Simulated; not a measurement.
# TmSi2Ru2, a composed functional: a self-consistent calculation at fixed positions

Program: an electronic-structure code (development build), plane waves with its own PAW datasets. The cell is a known structure type with other elements put in, at an estimated volume. It was generated, and needn't be a real material.

## Input

Lengths are in Å, energies in eV and positions fractional. Keys for the starting density, mixing and convergence are left out.

```yaml
crystal:
  lattice:
    - [0.0, 4.061691, 0.0]
    - [4.061691, 0.0, 0.0]
    - [2.030846, 2.030846, -4.725162]
  atoms:
    - { symbol: Tm, position: [0.0, 0.0, 0.0] }
    - { symbol: Si, position: [0.373, 0.373, 0.254] }
    - { symbol: Si, position: [0.627, 0.627, 0.746] }
    - { symbol: Ru, position: [0.75, 0.25, 0.5] }
    - { symbol: Ru, position: [0.25, 0.75, 0.5] }
kpoints:
  mp_grid: { grid: [5, 5, 4], shift: [0.0, 0.0, 0.5] }
magnetization:
  spin_polarized: false
scf:
  occupations: { method: fermi_dirac }
  lower_state_search: "off"
hamiltonian:
  pseudopotentials: { kind: paw }
  xc: { exchange: pbe, correlation: pbe }
basis:
  ecutwfc: 420
```

## Result

- Free energy: -25944.1949 eV per cell, -5188.8390 eV per atom (its zero depends on the PAW datasets)
- Energy extrapolated to zero smearing: -25943.9699 eV per cell
- Valence electrons: 63
- k-points at the start of the run: 30
- Spin: not polarised

Electrons near each atom are the smooth valence density's integral over a sphere (radii in Å: Tm 1.40, Si 1.40, Ru 1.40). The spheres may overlap, only waves up to 11 Å⁻¹ are summed, and the values aren't ionic charges.

| Atom | Electrons |
|---|---|
| Tm 1 | 20.90 |
| Si 2 | 4.21 |
| Si 3 | 4.21 |
| Ru 4 | 15.61 |
| Ru 5 | 15.61 |

Long-wave Fourier components of the smooth valence density, as its integral over the cell times exp(-iG·r), in electrons:

| h k l | d, Å | Re | Im |
|---|---|---|---|
| 0 0 1 | 4.725 | -6.83 | 0.00 |
| 0 1 0 | 3.732 | 15.1 | 0.00 |
| 0 1 1 | 3.732 | 15.1 | 0.00 |
| 1 0 0 | 3.732 | 15.1 | 0.00 |
| 1 0 1 | 3.732 | 15.1 | 0.00 |
| 1 1 1 | 2.872 | -1.30 | 0.00 |
| 1 -1 0 | 2.872 | -1.30 | 0.00 |
| 0 1 2 | 2.489 | 14.8 | 0.00 |
| 0 1 -1 | 2.489 | 14.8 | 0.00 |
| 1 0 2 | 2.489 | 14.8 | 0.00 |
| 1 0 -1 | 2.489 | 14.8 | 0.00 |
| 1 1 0 | 2.454 | 29.3 | 0.00 |
| 1 1 2 | 2.454 | 29.3 | 0.00 |
| 1 -1 1 | 2.454 | 29.3 | 0.00 |

This state isn't known to be the ground state.
